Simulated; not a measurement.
# TaSe2PbHf2Te2Ge2, r2SCAN: a self-consistent calculation at fixed positions

Program: an electronic-structure code (development build), plane waves with its own PAW datasets. The cell is a stack of two films. It was generated, and needn't be a real material.

## Input

Lengths are in Å, energies in eV and positions fractional. Keys for the starting density, mixing and convergence are left out.

```yaml
crystal:
  lattice:
    - [3.697626, -0.006594, -0.006941]
    - [-0.016102, 8.984797, -0.187884]
    - [-0.01361, -0.15087, 7.311599]
  atoms:
    - { symbol: Ta, position: [0.560854, 0.707413, 0.124437] }
    - { symbol: Se, position: [0.050988, 0.917019, 0.271773] }
    - { symbol: Se, position: [0.036071, 0.510762, 0.248404] }
    - { symbol: Pb, position: [0.029486, 0.201294, 0.268551] }
    - { symbol: Hf, position: [0.999818, 0.790401, 0.545405] }
    - { symbol: Hf, position: [0.519362, 0.296849, 0.849444] }
    - { symbol: Te, position: [0.041738, 0.167455, 0.573532] }
    - { symbol: Te, position: [0.559043, 0.946725, 0.827391] }
    - { symbol: Ge, position: [0.514309, 0.533266, 0.554174] }
    - { symbol: Ge, position: [0.032137, 0.547285, 0.827909] }
kpoints:
  mp_grid: { grid: [5, 2, 3], shift: [0.0, 0.0, 0.5] }
magnetization:
  spin_polarized: false
scf:
  occupations: { method: cold, width: 0.1056 }
  lower_state_search: "off"
hamiltonian:
  pseudopotentials: { kind: paw }
  xc: r2scan
basis:
  ecutwfc: 500
```

## Result

- Free energy: -86880.8200 eV per cell, -8688.0820 eV per atom (its zero depends on the PAW datasets)
- Energy extrapolated to zero smearing: -86880.8203 eV per cell
- Valence electrons: 171
- k-points at the start of the run: 16
- Spin: not polarised

Electrons near each atom are the smooth valence density's integral over a sphere (radii in Å: Ta 1.40, Se 1.40, Pb 1.40, Hf 1.40, Te 1.40, Ge 1.40). The spheres may overlap, only waves up to 11 Å⁻¹ are summed, and the values aren't ionic charges.

| Atom | Electrons |
|---|---|
| Ta 1 | 10.80 |
| Se 2 | 15.42 |
| Se 3 | 15.09 |
| Pb 4 | 12.43 |
| Hf 5 | 23.91 |
| Hf 6 | 23.70 |
| Te 7 | 14.58 |
| Te 8 | 14.16 |
| Ge 9 | 12.82 |
| Ge 10 | 12.91 |

Long-wave Fourier components of the smooth valence density, as its integral over the cell times exp(-iG·r), in electrons:

| h k l | d, Å | Re | Im |
|---|---|---|---|
| 0 1 0 | 8.979 | -6.48 | 6.72 |
| 0 0 1 | 7.307 | -16.5 | 11.4 |
| 0 1 -1 | 5.786 | -20.7 | -11.0 |
| 0 1 1 | 5.556 | 5.22 | -18.1 |
| 0 2 0 | 4.489 | -9.04 | 7.00 |
| 0 2 -1 | 3.898 | 12.5 | 14.3 |
| 0 2 1 | 3.756 | 0.50 | -1.13 |
| 1 0 0 | 3.698 | 25.4 | -2.92 |
| 0 0 2 | 3.653 | -19.6 | 7.54 |
| 0 1 -2 | 3.434 | -22.5 | 15.1 |
| 1 -1 0 | 3.424 | 12.1 | -15.6 |
| 1 1 0 | 3.415 | 5.65 | 17.3 |
| 0 1 2 | 3.336 | 22.8 | 14.8 |
| 1 0 -1 | 3.304 | -26.0 | 39.6 |

This state isn't known to be the ground state.
